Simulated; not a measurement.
# B4Ir4Ca2, PBE with spin-orbit coupling: a self-consistent calculation at fixed positions

Program: an electronic-structure code (development build), plane waves with its own PAW datasets. The cell is strained, with displaced atoms. It was generated, and needn't be a real material.

## Input

Lengths are in Å, energies in eV and positions fractional. Keys for the starting density, mixing and convergence are left out.

```yaml
crystal:
  lattice:
    - [0.11632, 4.607336, 2.829545]
    - [-0.114906, -4.702937, 2.980128]
    - [5.389515, 0.181773, -2.903545]
  atoms:
    - { symbol: B, position: [0.318141, 0.672556, 0.001836] }
    - { symbol: B, position: [0.681923, 0.323392, 0.000303] }
    - { symbol: B, position: [0.439378, 0.582557, 0.511136] }
    - { symbol: B, position: [0.073505, 0.928407, 0.498132] }
    - { symbol: Ir, position: [0.373153, 0.371367, 0.745341] }
    - { symbol: Ir, position: [0.63262, 0.636576, 0.259807] }
    - { symbol: Ir, position: [0.380102, 0.883403, 0.75265] }
    - { symbol: Ir, position: [0.12019, 0.622584, 0.244511] }
    - { symbol: Ca, position: [0.001993, 0.00509, 0.004026] }
    - { symbol: Ca, position: [0.742705, 0.248565, 0.495982] }
kpoints:
  mp_grid: { grid: [4, 4, 4], shift: [0.0, 0.5, 0.5] }
magnetization:
  noncollinear: true
  spin_orbit: true
scf:
  occupations: { method: fermi_dirac }
hamiltonian:
  pseudopotentials: { kind: paw_fr }
  xc: pbe
basis:
  ecutwfc: 420
```

## Result

- Free energy: -52132.4736 eV per cell, -5213.2474 eV per atom (its zero depends on the PAW datasets)
- Energy extrapolated to zero smearing: -52132.4450 eV per cell
- Valence electrons: 100
- k-points at the start of the run: 32
- Spin: spinor wavefunctions, with every site's spin moment under 0.01 μB

Electrons near each atom are the smooth valence density's integral over a sphere (radii in Å: B 1.15, Ir 1.40, Ca 1.40). The spheres may overlap, only waves up to 11 Å⁻¹ are summed, and the values aren't ionic charges.

| Atom | Electrons |
|---|---|
| B 1 | 3.20 |
| B 2 | 3.22 |
| B 3 | 3.22 |
| B 4 | 3.28 |
| Ir 5 | 16.42 |
| Ir 6 | 16.48 |
| Ir 7 | 16.42 |
| Ir 8 | 16.52 |
| Ca 9 | 8.50 |
| Ca 10 | 8.50 |

Long-wave Fourier components of the smooth valence density, as the integral over the cell of the density times exp(-iG·r), in electrons:

| h k l | d, Å | Re | Im |
|---|---|---|---|
| 0 0 1 | 5.385 | -0.56 | -0.27 |
| 1 -1 0 | 4.649 | -0.01 | -0.41 |
| 0 1 -1 | 4.579 | -13.9 | -13.4 |
| 0 1 0 | 4.492 | -11.9 | 12.8 |
| 1 0 0 | 4.472 | -12.9 | -12.2 |
| 1 0 -1 | 4.381 | -12.3 | 13.3 |
| 1 -1 1 | 3.609 | 7.09 | 0.48 |
| 1 -1 -1 | 3.436 | 6.21 | 0.28 |
| 0 1 -2 | 2.952 | 18.0 | -18.4 |
| 1 0 1 | 2.925 | 19.7 | -19.7 |
| 1 1 -1 | 2.904 | 0.00 | -0.06 |
| 0 1 1 | 2.882 | 18.8 | 17.5 |
| 1 0 -2 | 2.850 | 18.8 | 18.1 |
| 1 -2 1 | 2.713 | -5.23 | -5.58 |

This state isn't known to be the ground state.
